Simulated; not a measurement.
# Rb2Au2Se2, r2SCAN: a self-consistent calculation at fixed positions

Program: an electronic-structure code (development build), plane waves with its own PAW datasets. The cell is a known structure type with other elements put in, at an estimated volume. It was generated, and needn't be a real material.

## Input

Lengths are in Å, energies in eV and positions fractional. Keys for the starting density, mixing and convergence are left out.

```yaml
crystal:
  lattice:
    - [3.376878, 4.12967, 0.0]
    - [3.376878, -4.12967, 0.0]
    - [0.0, 0.0, -6.710014]
  atoms:
    - { symbol: Rb, position: [0.3753, 0.6247, 0.75] }
    - { symbol: Rb, position: [0.6247, 0.3753, 0.25] }
    - { symbol: Au, position: [0.0, 0.0, 0.0] }
    - { symbol: Au, position: [0.0, 0.0, 0.5] }
    - { symbol: Se, position: [0.8, 0.2, 0.75] }
    - { symbol: Se, position: [0.2, 0.8, 0.25] }
kpoints:
  mp_grid: { grid: [4, 4, 3], shift: [0.0, 0.0, 0.5] }
magnetization:
  spin_polarized: false
scf:
  occupations: { method: fermi_dirac }
  lower_state_search: "off"
hamiltonian:
  pseudopotentials: { kind: paw }
  xc: r2scan
basis:
  ecutwfc: 500
```

## Result

- Free energy: -43844.2326 eV per cell, -7307.3721 eV per atom (its zero depends on the PAW datasets)
- Energy extrapolated to zero smearing: -43844.2326 eV per cell
- Valence electrons: 88
- k-points at the start of the run: 14
- Spin: not polarised

Electrons near each atom are the smooth valence density's integral over a sphere (radii in Å: Rb 1.40, Au 1.40, Se 1.40). The spheres may overlap, only waves up to 11 Å⁻¹ are summed, and the values aren't ionic charges.

| Atom | Electrons |
|---|---|
| Rb 1 | 7.46 |
| Rb 2 | 7.46 |
| Au 3 | 18.01 |
| Au 4 | 18.01 |
| Se 5 | 15.33 |
| Se 6 | 15.33 |

Long-wave Fourier components of the smooth valence density, as its integral over the cell times exp(-iG·r), in electrons:

| h k l | d, Å | Re | Im |
|---|---|---|---|
| 0 1 0 | 5.228 | 31.4 | 0.00 |
| 1 0 0 | 5.228 | 31.4 | 0.00 |
| 1 -1 0 | 4.130 | 8.12 | 0.00 |
| 0 1 1 | 4.124 | 16.5 | 0.00 |
| 0 1 -1 | 4.124 | -16.5 | 0.00 |
| 1 0 1 | 4.124 | -16.5 | 0.00 |
| 1 0 -1 | 4.124 | 16.5 | 0.00 |
| 1 -1 1 | 3.517 | -23.9 | 0.00 |
| 1 -1 -1 | 3.517 | 23.9 | 0.00 |
| 1 1 0 | 3.377 | 58.4 | 0.00 |
| 0 0 2 | 3.355 | -7.34 | 0.00 |
| 0 1 2 | 2.824 | 21.3 | 0.00 |
| 0 1 -2 | 2.824 | 21.3 | 0.00 |
| 1 0 2 | 2.824 | 21.3 | 0.00 |

This state isn't known to be the ground state.
